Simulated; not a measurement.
# AgNHf3, r2SCAN with spin-orbit coupling: a self-consistent calculation at fixed positions

Program: an electronic-structure code (development build), plane waves with its own PAW datasets. The cell is a known structure type with other elements put in, then strained and with its atoms displaced. It was generated, and needn't be a real material.

## Input

Lengths are in Å, energies in eV and positions fractional. Keys for the starting density, mixing and convergence are left out.

```yaml
crystal:
  lattice:
    - [4.417238, -0.02981, -0.025696]
    - [-0.02981, 4.361406, 0.04575]
    - [-0.025696, 0.04575, 4.417511]
  atoms:
    - { symbol: Ag, position: [0.028582, 0.9375, 0.966165] }
    - { symbol: "N", position: [0.474161, 0.455, 0.528917] }
    - { symbol: Hf, position: [0.988761, 0.530768, 0.496244] }
    - { symbol: Hf, position: [0.551598, 0.026421, 0.465308] }
    - { symbol: Hf, position: [0.576667, 0.50426, 0.009579] }
kpoints:
  mp_grid: { grid: [4, 4, 4], shift: [0.0, 0.5, 0.0] }
magnetization:
  noncollinear: true
  spin_orbit: true
scf:
  occupations: { method: fermi_dirac }
hamiltonian:
  pseudopotentials: { kind: paw_fr }
  xc: r2scan
basis:
  ecutwfc: 500
```

## Result

- Free energy: -55105.6146 eV per cell, -11021.1229 eV per atom (its zero depends on the PAW datasets)
- Energy extrapolated to zero smearing: -55105.5647 eV per cell
- Valence electrons: 102
- k-points at the start of the run: 32
- Spin: spinor wavefunctions, with every site's spin moment under 0.01 μB

Electrons near each atom are the smooth valence density's integral over a sphere (radii in Å: Ag 1.40, N 1.02, Hf 1.40). The spheres may overlap, only waves up to 11 Å⁻¹ are summed, and the values aren't ionic charges.

| Atom | Electrons |
|---|---|
| Ag 1 | 18.30 |
| N 2 | 5.18 |
| Hf 3 | 24.22 |
| Hf 4 | 24.35 |
| Hf 5 | 24.18 |

Long-wave Fourier components of the smooth valence density, as its integral over the cell times exp(-iG·r), in electrons:

| h k l | d, Å | Re | Im |
|---|---|---|---|
| 1 0 0 | 4.417 | -6.44 | 14.7 |
| 0 0 1 | 4.417 | -9.55 | -2.35 |
| 0 1 0 | 4.360 | -10.6 | 5.93 |
| 1 0 -1 | 3.141 | -3.55 | -6.57 |
| 0 1 1 | 3.136 | -3.85 | 5.42 |
| 1 -1 0 | 3.124 | -4.40 | -17.2 |
| 1 0 1 | 3.105 | 1.29 | 5.94 |
| 1 1 0 | 3.082 | -2.01 | 6.13 |
| 0 1 -1 | 3.071 | -0.98 | 6.13 |
| 1 -1 -1 | 2.579 | 48.8 | -16.0 |
| 1 1 1 | 2.536 | 50.0 | -10.2 |
| 1 -1 1 | 2.523 | 50.5 | -5.17 |
| 1 1 -1 | 2.520 | 48.9 | -20.5 |
| 2 0 0 | 2.208 | 43.0 | -19.9 |

This state isn't known to be the ground state.
